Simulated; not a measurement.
# SmAl2Si2, PBE: a self-consistent calculation at fixed positions

Program: an electronic-structure code (development build), plane waves with its own PAW datasets. The cell is a slab in vacuum. It was generated, and needn't be a real material.

## Input

Lengths are in Å, energies in eV and positions fractional. Keys for the starting density, mixing and convergence are left out.

```yaml
crystal:
  lattice:
    - [8.066883, 0.0, 0.0]
    - [-1.257028, -4.017426, 0.0]
    - [0.0, 0.0, 11.739809]
  atoms:
    - { symbol: Sm, position: [0.953371, 0.072711, 0.054887] }
    - { symbol: Al, position: [0.600006, 0.406444, 0.053032] }
    - { symbol: Al, position: [0.301559, 0.74324, 0.071905] }
    - { symbol: Si, position: [0.082973, 0.607168, 0.221922] }
    - { symbol: Si, position: [0.601982, 0.8756, 0.171851] }
kpoints:
  mp_grid: { grid: [3, 5, 1], shift: [0.0, 0.0, 0.0] }
magnetization:
  spin_polarized: false
scf:
  occupations: { method: fermi_dirac }
  lower_state_search: "off"
hamiltonian:
  pseudopotentials: { kind: paw }
  xc: pbe
basis:
  ecutwfc: 420
```

## Result

- Free energy: -10582.5514 eV per cell, -2116.5103 eV per atom (its zero depends on the PAW datasets)
- Energy extrapolated to zero smearing: -10582.0912 eV per cell
- Valence electrons: 30
- k-points at the start of the run: 8
- Spin: not polarised

Electrons near each atom are the smooth valence density's integral over a sphere (radii in Å: Sm 1.40, Al 1.40, Si 1.40). The spheres may overlap, only waves up to 11 Å⁻¹ are summed, and the values aren't ionic charges.

| Atom | Electrons |
|---|---|
| Sm 1 | 13.65 |
| Al 2 | 1.90 |
| Al 3 | 1.90 |
| Si 4 | 2.93 |
| Si 5 | 3.10 |

Long-wave Fourier components of the smooth valence density, as the integral over the cell of the density times exp(-iG·r), in electrons:

| h k l | d, Å | Re | Im |
|---|---|---|---|
| 0 0 1 | 11.740 | 21.6 | -14.2 |
| 1 0 0 | 7.699 | 11.1 | 3.56 |
| 1 0 1 | 6.438 | 10.2 | -0.45 |
| 1 0 -1 | 6.438 | 8.25 | 7.75 |
| 0 0 2 | 5.870 | 8.52 | -14.7 |
| 1 0 2 | 4.668 | 9.07 | -2.57 |
| 1 0 -2 | 4.668 | 4.20 | 8.27 |
| 1 -1 0 | 4.099 | 5.08 | 8.45 |
| 0 1 0 | 4.017 | 8.55 | -1.72 |
| 0 0 3 | 3.913 | 3.35 | -9.79 |
| 1 -1 1 | 3.870 | 9.85 | 6.64 |
| 1 -1 -1 | 3.870 | 2.57 | 7.42 |
| 2 0 0 | 3.849 | 9.55 | 2.16 |
| 0 1 1 | 3.801 | 9.07 | -5.74 |

This state isn't known to be the ground state. Spin polarisation was switched off, and a magnetic state may lie much lower.
